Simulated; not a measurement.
# O8Ag6As2, PBE: a self-consistent calculation at fixed positions

Program: an electronic-structure code (development build), plane waves with its own PAW datasets. The cell matches entry 1510036 of the Crystallography Open Database, at 0.985 times its volume per atom.

## Input

Lengths are in Å, energies in eV and positions fractional. Keys for the starting density, mixing and convergence are left out.

```yaml
crystal:
  lattice:
    - [6.085779, 0.0, 0.0]
    - [0.0, 6.085779, 0.0]
    - [0.0, 0.0, 6.085779]
  atoms:
    - { symbol: O, position: [0.35, 0.35, 0.35] }
    - { symbol: O, position: [0.85, 0.15, 0.15] }
    - { symbol: O, position: [0.65, 0.65, 0.35] }
    - { symbol: O, position: [0.15, 0.85, 0.15] }
    - { symbol: O, position: [0.35, 0.65, 0.65] }
    - { symbol: O, position: [0.85, 0.85, 0.85] }
    - { symbol: O, position: [0.65, 0.35, 0.65] }
    - { symbol: O, position: [0.15, 0.15, 0.85] }
    - { symbol: Ag, position: [0.5, 0.25, 0.0] }
    - { symbol: Ag, position: [0.75, 0.0, 0.5] }
    - { symbol: Ag, position: [0.5, 0.75, 0.0] }
    - { symbol: Ag, position: [0.25, 0.0, 0.5] }
    - { symbol: Ag, position: [0.0, 0.5, 0.25] }
    - { symbol: Ag, position: [0.0, 0.5, 0.75] }
    - { symbol: As, position: [0.0, 0.0, 0.0] }
    - { symbol: As, position: [0.5, 0.5, 0.5] }
kpoints:
  mp_grid: { grid: [3, 3, 3], shift: [0.5, 0.5, 0.5] }
magnetization:
  spin_polarized: false
scf:
  occupations: { method: fermi_dirac }
  lower_state_search: "off"
hamiltonian:
  pseudopotentials: { kind: paw }
  xc: pbe
basis:
  ecutwfc: 420
```

## Result

- Free energy: -59781.5710 eV per cell, -3736.3482 eV per atom (its zero depends on the PAW datasets)
- Energy extrapolated to zero smearing: -59781.5675 eV per cell
- Valence electrons: 192
- k-points at the start of the run: 4
- Spin: not polarised

Electrons near each atom are the smooth valence density's integral over a sphere (radii in Å: O 0.95, Ag 1.40, As 1.40). The spheres may overlap, only waves up to 11 Å⁻¹ are summed, and the values aren't ionic charges.

| Atom | Electrons |
|---|---|
| O 1 | 5.89 |
| O 2 | 5.89 |
| O 3 | 5.89 |
| O 4 | 5.89 |
| O 5 | 5.89 |
| O 6 | 5.89 |
| O 7 | 5.89 |
| O 8 | 5.89 |
| Ag 9 | 17.88 |
| Ag 10 | 17.88 |
| Ag 11 | 17.88 |
| Ag 12 | 17.88 |
| Ag 13 | 17.88 |
| Ag 14 | 17.88 |
| As 15 | 18.70 |
| As 16 | 18.70 |

Long-wave Fourier components of the smooth valence density, as its integral over the cell times exp(-iG·r), in electrons:

| h k l | d, Å | Re | Im |
|---|---|---|---|
| 0 1 1 | 4.303 | 7.37 | 0.00 |
| 0 1 -1 | 4.303 | 7.37 | 0.00 |
| 1 0 1 | 4.303 | 7.37 | 0.00 |
| 1 0 -1 | 4.303 | 7.37 | 0.00 |
| 1 1 0 | 4.303 | 7.37 | 0.00 |
| 1 -1 0 | 4.303 | 7.37 | 0.00 |
| 0 0 2 | 3.043 | 34.3 | 0.00 |
| 0 2 0 | 3.043 | 34.3 | 0.00 |
| 2 0 0 | 3.043 | 34.3 | 0.00 |
| 0 1 2 | 2.722 | 47.1 | 0.00 |
| 0 1 -2 | 2.722 | 47.1 | 0.00 |
| 0 2 1 | 2.722 | -47.1 | 0.00 |
| 0 2 -1 | 2.722 | -47.1 | 0.00 |
| 1 0 2 | 2.722 | -47.1 | 0.00 |

This state isn't known to be the ground state.
